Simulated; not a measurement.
# Co2Cl4, a composed functional: a self-consistent calculation at fixed positions

Program: an electronic-structure code (development build), plane waves with its own PAW datasets. The cell is a known structure type with other elements put in, at an estimated volume. It was generated, and needn't be a real material.

## Input

Lengths are in Å, energies in eV and positions fractional. Keys for the starting density, mixing and convergence are left out.

```yaml
crystal:
  lattice:
    - [5.90332211, 0.0, 0.0]
    - [0.0, 5.90332211, 0.0]
    - [0.0, 0.0, 3.91498005]
  atoms:
    - { symbol: Co, position: [0.0, 0.0, 0.0], spin: 3.0 }
    - { symbol: Co, position: [0.5, 0.5, 0.5], spin: -3.0 }
    - { symbol: Cl, position: [0.30356, 0.30356, 0.0] }
    - { symbol: Cl, position: [0.19644, 0.80356, 0.5] }
    - { symbol: Cl, position: [0.69644, 0.69644, 0.0] }
    - { symbol: Cl, position: [0.80356, 0.19644, 0.5] }
kpoints:
  mp_grid: { grid: [2, 2, 3], shift: [0, 0, 0] }
magnetization:
  spin_polarized: true
scf:
  occupations: { method: gaussian, width: 0.0545 }
hamiltonian:
  pseudopotentials: { kind: paw }
  xc: { exchange: pbe, correlation: pbe, exx: { coeff: 0.44 } }
basis:
  ecutwfc: 420
```

## Result

The hybrid ran on the mesh above. Its free energy and density were then corrected to a 3×3×5 mesh, by adding the change that a PBE run showed between the two meshes.

- Free energy: -14580.4635 eV per cell, -2430.0773 eV per atom (its zero depends on the PAW datasets)
- Valence electrons: 62
- k-points at the start of the run: 6
- Spin: collinear
- Total spin moment of the cell: about 0.0 μB

Electrons near each atom are the smooth valence density's integral over a sphere (radii in Å: Co 1.39, Cl 1.28). The spheres may overlap, only waves up to 11 Å⁻¹ are summed, and the values aren't ionic charges. The spin moments are the program's own, from other spheres that don't overlap.

| Atom | Electrons | Spin moment, μB |
|---|---|---|
| Co 1 | 15.70 | 2.80 |
| Co 2 | 15.70 | -2.80 |
| Cl 3 | 6.27 | -0.02 |
| Cl 4 | 6.27 | 0.02 |
| Cl 5 | 6.27 | -0.02 |
| Cl 6 | 6.27 | 0.02 |

Long-wave Fourier components of the smooth valence density, as its integral over the cell times exp(-iG·r), in electrons:

| h k l | d, Å | Re | Im |
|---|---|---|---|
| 1 1 0 | 4.174 | 30.0 | 0.00 |
| 1 -1 0 | 4.174 | 30.0 | 0.00 |
| 0 1 1 | 3.263 | 20.4 | 0.00 |
| 0 1 -1 | 3.263 | 20.4 | 0.00 |
| 1 0 1 | 3.263 | 20.4 | 0.00 |
| 1 0 -1 | 3.263 | 20.4 | 0.00 |
| 0 2 0 | 2.952 | 13.9 | 0.00 |
| 2 0 0 | 2.952 | 13.9 | 0.00 |
| 1 1 1 | 2.856 | -11.6 | 0.00 |
| 1 1 -1 | 2.856 | -11.6 | 0.00 |
| 1 -1 1 | 2.856 | 11.6 | 0.00 |
| 1 -1 -1 | 2.856 | 11.6 | 0.00 |
| 1 2 0 | 2.640 | 6.75 | 0.00 |
| 1 -2 0 | 2.640 | -6.75 | 0.00 |

This state isn't known to be the ground state.
